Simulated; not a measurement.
# Ca2Mo2O8, PBE with spin-orbit coupling: a self-consistent calculation at fixed positions

Program: an electronic-structure code (development build), plane waves with its own PAW datasets. The cell is strained, with displaced atoms. It was generated, and needn't be a real material.

## Input

Lengths are in Å, energies in eV and positions fractional. Keys for the starting density, mixing and convergence are left out.

```yaml
crystal:
  lattice:
    - [-2.5237457, 5.30809077, 2.51764743]
    - [2.43968369, -5.30811807, 2.5177627]
    - [2.52340269, 5.30795771, -2.51771071]
  atoms:
    - { symbol: Ca, position: [0.60575866, 0.24169244, 0.86131515] }
    - { symbol: Ca, position: [0.39322913, 0.75993454, 0.14598997] }
    - { symbol: Mo, position: [0.11694467, 0.24972257, 0.37658351] }
    - { symbol: Mo, position: [0.87788677, 0.73883253, 0.61770036] }
    - { symbol: O, position: [0.1782234, 0.11893206, 0.86756593] }
    - { symbol: O, position: [0.74452956, 0.37022523, 0.55442193] }
    - { symbol: O, position: [0.83383502, 0.89288231, 0.13413322] }
    - { symbol: O, position: [0.24719679, 0.62164686, 0.45236007] }
    - { symbol: O, position: [0.04039945, 0.32325699, 0.71344616] }
    - { symbol: O, position: [0.39121824, 0.1812228, 0.22334464] }
    - { symbol: O, position: [0.94998313, 0.6738128, 0.28515526] }
    - { symbol: O, position: [0.59669918, 0.81338283, 0.77104219] }
kpoints:
  mp_grid: { grid: [4, 5, 4], shift: [0.0, 0.5, 0.5] }
magnetization:
  noncollinear: true
  spin_orbit: true
scf:
  occupations: { method: fermi_dirac }
hamiltonian:
  pseudopotentials: { kind: paw_fr }
  xc: pbe
basis:
  ecutwfc: 420
```

## Result

- Free energy: -18092.3854 eV per cell, -1507.6988 eV per atom (its zero depends on the PAW datasets)
- Energy extrapolated to zero smearing: -18092.3854 eV per cell
- Valence electrons: 96
- k-points at the start of the run: 40
- Spin: spinor wavefunctions, with every site's spin moment under 0.01 μB

Electrons near each atom are the smooth valence density's integral over a sphere (radii in Å: Ca 1.40, Mo 1.40, O 0.95). The spheres may overlap, only waves up to 11 Å⁻¹ are summed, and the values aren't ionic charges.

| Atom | Electrons |
|---|---|
| Ca 1 | 8.76 |
| Ca 2 | 8.70 |
| Mo 3 | 15.86 |
| Mo 4 | 15.28 |
| O 5 | 6.02 |
| O 6 | 6.06 |
| O 7 | 6.16 |
| O 8 | 6.09 |
| O 9 | 5.79 |
| O 10 | 5.76 |
| O 11 | 5.79 |
| O 12 | 5.72 |

Long-wave Fourier components of the smooth valence density, as its integral over the cell times exp(-iG·r), in electrons:

| h k l | d, Å | Re | Im |
|---|---|---|---|
| 1 -1 1 | 5.308 | 2.57 | -0.99 |
| 0 1 -1 | 4.550 | 10.8 | 0.23 |
| 1 0 0 | 4.550 | 10.0 | -0.03 |
| 1 -1 0 | 4.496 | 6.45 | -0.33 |
| 0 0 1 | 4.495 | -9.30 | -0.24 |
| 1 0 -1 | 3.564 | -1.48 | 0.23 |
| 0 1 0 | 3.505 | 0.21 | -0.51 |
| 2 -1 0 | 2.959 | 27.2 | -0.13 |
| 0 1 -2 | 2.959 | -27.5 | -0.31 |
| 1 -2 1 | 2.925 | 27.3 | -0.07 |
| 1 0 1 | 2.925 | -25.5 | -0.99 |
| 1 -2 2 | 2.895 | -5.48 | -0.84 |
| 2 -1 1 | 2.895 | -5.29 | -0.69 |
| 2 -2 1 | 2.881 | 7.92 | -0.26 |

This state isn't known to be the ground state.
